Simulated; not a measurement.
# Ba2Zn2S2O2, PBE: a self-consistent calculation at fixed positions

Program: an electronic-structure code (development build), plane waves with its own PAW datasets. The cell is disordered. It was generated, and needn't be a real material.

## Input

Lengths are in Å, energies in eV and positions fractional. Keys for the starting density, mixing and convergence are left out.

```yaml
crystal:
  lattice:
    - [6.243616, 0.02923, -0.051704]
    - [-0.946985, 5.266533, -0.04698]
    - [0.166096, -1.163776, 5.310946]
  atoms:
    - { symbol: Ba, position: [0.099465, 0.408503, 0.453248] }
    - { symbol: Ba, position: [0.861348, 0.953669, 0.857104] }
    - { symbol: Zn, position: [0.333834, 0.312438, 0.929838] }
    - { symbol: Zn, position: [0.644501, 0.751046, 0.316087] }
    - { symbol: S, position: [0.521092, 0.192922, 0.274221] }
    - { symbol: S, position: [0.368965, 0.954116, 0.572733] }
    - { symbol: O, position: [0.818946, 0.471669, 0.066449] }
    - { symbol: O, position: [0.339569, 0.8142, 0.969933] }
kpoints:
  mp_grid: { grid: [3, 4, 4], shift: [0.5, 0.0, 0.0] }
magnetization:
  spin_polarized: false
scf:
  occupations: { method: fermi_dirac }
  lower_state_search: "off"
hamiltonian:
  pseudopotentials: { kind: paw }
  xc: pbe
basis:
  ecutwfc: 420
```

## Result

- Free energy: -21475.6655 eV per cell, -2684.4582 eV per atom (its zero depends on the PAW datasets)
- Energy extrapolated to zero smearing: -21475.6088 eV per cell
- Valence electrons: 68
- k-points at the start of the run: 26
- Spin: not polarised

Electrons near each atom are the smooth valence density's integral over a sphere (radii in Å: Ba 1.40, Zn 1.40, S 1.32, O 0.95). The spheres may overlap, only waves up to 11 Å⁻¹ are summed, and the values aren't ionic charges.

| Atom | Electrons |
|---|---|
| Ba 1 | 7.39 |
| Ba 2 | 7.39 |
| Zn 3 | 11.13 |
| Zn 4 | 11.15 |
| S 5 | 5.23 |
| S 6 | 5.30 |
| O 7 | 5.45 |
| O 8 | 5.37 |

Long-wave Fourier components of the smooth valence density, as the integral over the cell of the density times exp(-iG·r), in electrons:

| h k l | d, Å | Re | Im |
|---|---|---|---|
| 1 0 0 | 6.149 | -10.3 | -2.14 |
| 0 0 1 | 5.300 | 8.84 | -5.58 |
| 0 1 0 | 5.137 | -0.54 | 0.29 |
| 1 -1 0 | 4.325 | 6.44 | 3.99 |
| 0 1 -1 | 4.188 | -7.45 | -11.4 |
| 1 0 -1 | 4.051 | -12.6 | -8.62 |
| 1 0 1 | 3.979 | 9.37 | 2.94 |
| 1 -1 1 | 3.684 | 5.65 | -5.53 |
| 1 1 0 | 3.646 | -16.4 | -2.39 |
| 0 1 1 | 3.334 | 2.96 | 0.10 |
| 1 1 -1 | 3.275 | 13.1 | -3.03 |
| 1 -1 -1 | 3.095 | 2.12 | -6.97 |
| 2 0 0 | 3.075 | -8.52 | 8.67 |
| 2 -1 0 | 2.864 | -4.98 | 5.17 |

This state isn't known to be the ground state.
